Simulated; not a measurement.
# Cu2Si2Sm2, PBE: a self-consistent calculation at fixed positions

Program: an electronic-structure code (development build), plane waves with its own PAW datasets. The cell is strained, with displaced atoms. It was generated, and needn't be a real material.

## Input

Lengths are in Å, energies in eV and positions fractional. Keys for the starting density, mixing and convergence are left out.

```yaml
crystal:
  lattice:
    - [4.208779, 0.078076, 0.003]
    - [-2.036773, 3.622263, 0.065596]
    - [0.005498, 0.141974, 7.634398]
  atoms:
    - { symbol: Cu, position: [0.338054, 0.693966, 0.235941] }
    - { symbol: Cu, position: [0.663663, 0.314788, 0.756951] }
    - { symbol: Si, position: [0.351906, 0.660029, 0.737139] }
    - { symbol: Si, position: [0.672573, 0.347302, 0.257052] }
    - { symbol: Sm, position: [0.037621, 0.003467, 0.998645] }
    - { symbol: Sm, position: [0.97377, 0.00178, 0.501262] }
kpoints:
  mp_grid: { grid: [5, 5, 3], shift: [0.0, 0.0, 0.0] }
magnetization:
  spin_polarized: false
scf:
  occupations: { method: fermi_dirac }
  lower_state_search: "off"
hamiltonian:
  pseudopotentials: { kind: paw }
  xc: pbe
basis:
  ecutwfc: 420
```

## Result

- Free energy: -31005.3597 eV per cell, -5167.5600 eV per atom (its zero depends on the PAW datasets)
- Energy extrapolated to zero smearing: -31004.5745 eV per cell
- Valence electrons: 78
- k-points at the start of the run: 38
- Spin: not polarised

Electrons near each atom are the smooth valence density's integral over a sphere (radii in Å: Cu 1.40, Si 1.40, Sm 1.40). The spheres may overlap, only waves up to 11 Å⁻¹ are summed, and the values aren't ionic charges.

| Atom | Electrons |
|---|---|
| Cu 1 | 18.70 |
| Cu 2 | 18.71 |
| Si 3 | 3.45 |
| Si 4 | 3.41 |
| Sm 5 | 13.70 |
| Sm 6 | 13.74 |

Long-wave Fourier components of the smooth valence density, as the integral over the cell of the density times exp(-iG·r), in electrons:

| h k l | d, Å | Re | Im |
|---|---|---|---|
| 0 0 1 | 7.630 | 1.96 | 0.28 |
| 0 0 2 | 3.815 | -14.1 | -1.55 |
| 1 0 0 | 3.706 | 1.85 | -0.48 |
| 0 1 0 | 3.658 | 6.87 | 0.03 |
| 1 -1 0 | 3.590 | -0.33 | -0.72 |
| 1 0 1 | 3.359 | -24.6 | -4.30 |
| 0 1 1 | 3.347 | 25.2 | -0.08 |
| 1 0 -1 | 3.309 | 22.4 | -4.38 |
| 1 -1 -1 | 3.271 | -22.7 | -3.99 |
| 0 1 -1 | 3.252 | -26.3 | 1.08 |
| 1 -1 1 | 3.226 | 20.3 | -2.34 |
| 0 1 2 | 2.690 | 29.9 | 0.00 |
| 1 0 2 | 2.684 | 26.8 | -0.09 |
| 1 -1 -2 | 2.638 | 28.5 | -0.61 |

This state isn't known to be the ground state. Spin polarisation was switched off, and a magnetic state may lie much lower.
